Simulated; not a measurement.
# Os8, r2SCAN +U: a self-consistent calculation at fixed positions

Program: an electronic-structure code (development build), plane waves with its own PAW datasets. The cell is disordered. It was generated, and needn't be a real material.

## Input

Lengths are in Å, energies in eV and positions fractional. Keys for the starting density, mixing and convergence are left out.

```yaml
crystal:
  lattice:
    - [4.915319, 0.152345, -0.035719]
    - [0.45022, 4.887935, 0.913103]
    - [1.038075, -0.640497, 4.780091]
  atoms:
    - { symbol: Os, position: [0.080374, 0.941791, 0.29018] }
    - { symbol: Os, position: [0.354435, 0.414868, 0.970987] }
    - { symbol: Os, position: [0.245076, 0.994529, 0.791243] }
    - { symbol: Os, position: [0.018834, 0.602473, 0.672303] }
    - { symbol: Os, position: [0.651332, 0.972962, 0.054058] }
    - { symbol: Os, position: [0.581473, 0.695611, 0.48525] }
    - { symbol: Os, position: [0.845691, 0.392063, 0.126197] }
    - { symbol: Os, position: [0.745559, 0.229539, 0.613277] }
kpoints:
  mp_grid: { grid: [4, 4, 4], shift: [0.5, 0.0, 0.0] }
magnetization:
  spin_polarized: false
scf:
  occupations: { method: gaussian, width: 0.0384 }
  lower_state_search: "off"
hamiltonian:
  pseudopotentials: { kind: paw }
  xc: r2scan
  hubbard:
    projectors: all-electron-ortho-atomic
    sites: [{ species: Os, l: d, u_eff: 3.74 }]
basis:
  ecutwfc: 500
```

## Result

- Free energy: -91140.4114 eV per cell, -11392.5514 eV per atom (its zero depends on the PAW datasets)
- Energy extrapolated to zero smearing: -91140.4084 eV per cell
- Valence electrons: 128
- k-points at the start of the run: 32
- Spin: not polarised

Electrons near each atom are the smooth valence density's integral over a sphere (radii in Å: Os 1.40). The spheres may overlap, only waves up to 11 Å⁻¹ are summed, and the values aren't ionic charges.

| Atom | Electrons |
|---|---|
| Os 1 | 15.40 |
| Os 2 | 15.36 |
| Os 3 | 15.41 |
| Os 4 | 15.49 |
| Os 5 | 15.42 |
| Os 6 | 15.48 |
| Os 7 | 15.58 |
| Os 8 | 15.62 |

Eigenvalues of the Hubbard occupation matrices (for one spin):

- Os 1 5d: 0.61 0.65 0.70 0.72 0.82
- Os 2 5d: 0.63 0.66 0.69 0.75 0.78
- Os 3 5d: 0.59 0.67 0.71 0.75 0.77
- Os 4 5d: 0.61 0.66 0.71 0.73 0.77
- Os 5 5d: 0.64 0.67 0.70 0.73 0.75
- Os 6 5d: 0.65 0.66 0.69 0.72 0.76
- Os 7 5d: 0.60 0.67 0.70 0.72 0.78
- Os 8 5d: 0.62 0.66 0.72 0.73 0.76

Long-wave Fourier components of the smooth valence density, as its integral over the cell times exp(-iG·r), in electrons:

| h k l | d, Å | Re | Im |
|---|---|---|---|
| 0 1 0 | 4.952 | 3.52 | -0.37 |
| 0 0 1 | 4.829 | 5.21 | 7.31 |
| 1 0 0 | 4.791 | 4.70 | 9.24 |
| 1 0 1 | 3.786 | 5.10 | -10.6 |
| 1 1 0 | 3.645 | 6.89 | -6.19 |
| 0 1 1 | 3.541 | 4.11 | -18.9 |
| 0 1 -1 | 3.380 | -0.40 | -8.76 |
| 1 -1 0 | 3.272 | -9.08 | -5.24 |
| 1 1 1 | 3.201 | -15.5 | 5.69 |
| 1 0 -1 | 3.114 | -14.5 | -5.28 |
| 1 -1 1 | 2.845 | 6.52 | -5.75 |
| 1 1 -1 | 2.685 | -2.71 | 15.6 |
| 1 -1 -1 | 2.590 | -4.86 | 12.0 |
| 0 2 0 | 2.476 | 13.8 | 7.85 |

This state isn't known to be the ground state.
